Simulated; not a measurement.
# BaMnHSn, a composed functional: a self-consistent calculation at fixed positions

Program: an electronic-structure code (development build), plane waves with its own PAW datasets. The cell is a known structure type with other elements put in, at an estimated volume. It was generated, and needn't be a real material.

## Input

Lengths are in Å, energies in eV and positions fractional. Keys for the starting density, mixing and convergence are left out.

```yaml
crystal:
  lattice:
    - [4.55094378, 0.0, 0.0]
    - [-2.2754724, 3.94123324, 0.0]
    - [0.0, 0.0, 5.28863837]
  atoms:
    - { symbol: Ba, position: [0.0, 0.0, 0.0] }
    - { symbol: Mn, position: [0.6667, 0.3333, 0.5509], spin: 4.5 }
    - { symbol: H, position: [0.6667, 0.3333, 0.8737] }
    - { symbol: Sn, position: [0.3333, 0.6667, 0.4424] }
kpoints:
  mp_grid: { grid: [3, 3, 2], shift: [0, 0, 0] }
magnetization:
  spin_polarized: true
scf:
  occupations: { method: cold, width: 0.0117 }
  lower_state_search: full
hamiltonian:
  pseudopotentials: { kind: paw }
  xc: { exchange: pbesol, correlation: pbesol, exx: { coeff: 0.07 } }
basis:
  ecutwfc: 420
```

## Result

The hybrid ran on the mesh above. Its free energy and density were then corrected to a 5×5×4 mesh, by adding the change that a PBEsol run showed between the two meshes.

- Free energy: -15714.5409 eV per cell, -3928.6352 eV per atom (its zero depends on the PAW datasets)
- Valence electrons: 40
- Spin: collinear
- Total spin moment of the cell: about 4.0 μB

Electrons near each atom are the smooth valence density's integral over a sphere (radii in Å: Ba 1.40, Mn 1.40, H 0.66, Sn 1.40). The spheres may overlap, only waves up to 11 Å⁻¹ are summed, and the values aren't ionic charges. The spin moments are the program's own, from other spheres that don't overlap.

| Atom | Electrons | Spin moment, μB |
|---|---|---|
| Ba 1 | 7.36 | 0.02 |
| Mn 2 | 14.18 | 3.02 |
| H 3 | 0.66 | -0.02 |
| Sn 4 | 12.40 | -0.13 |

Long-wave Fourier components of the smooth valence density, as its integral over the cell times exp(-iG·r), in electrons:

| h k l | d, Å | Re | Im |
|---|---|---|---|
| 0 0 1 | 5.289 | -15.9 | 0.66 |
| 1 -1 0 | 3.941 | -6.24 | -2.31 |
| 0 1 0 | 3.941 | -6.23 | -2.32 |
| 1 0 0 | 3.941 | -6.23 | 2.32 |
| 1 -1 1 | 3.160 | 18.5 | 0.92 |
| 1 -1 -1 | 3.160 | 6.51 | 1.80 |
| 0 1 1 | 3.160 | 18.5 | 0.92 |
| 0 1 -1 | 3.160 | 6.50 | 1.80 |
| 1 0 1 | 3.160 | 6.50 | -1.80 |
| 1 0 -1 | 3.160 | 18.5 | -0.92 |
| 0 0 2 | 2.644 | 15.6 | -0.16 |
| 1 -2 0 | 2.276 | 16.7 | 0.00 |
| 2 -1 0 | 2.276 | 16.7 | 0.00 |
| 1 1 0 | 2.276 | 16.7 | 0.00 |

This state isn't known to be the ground state.
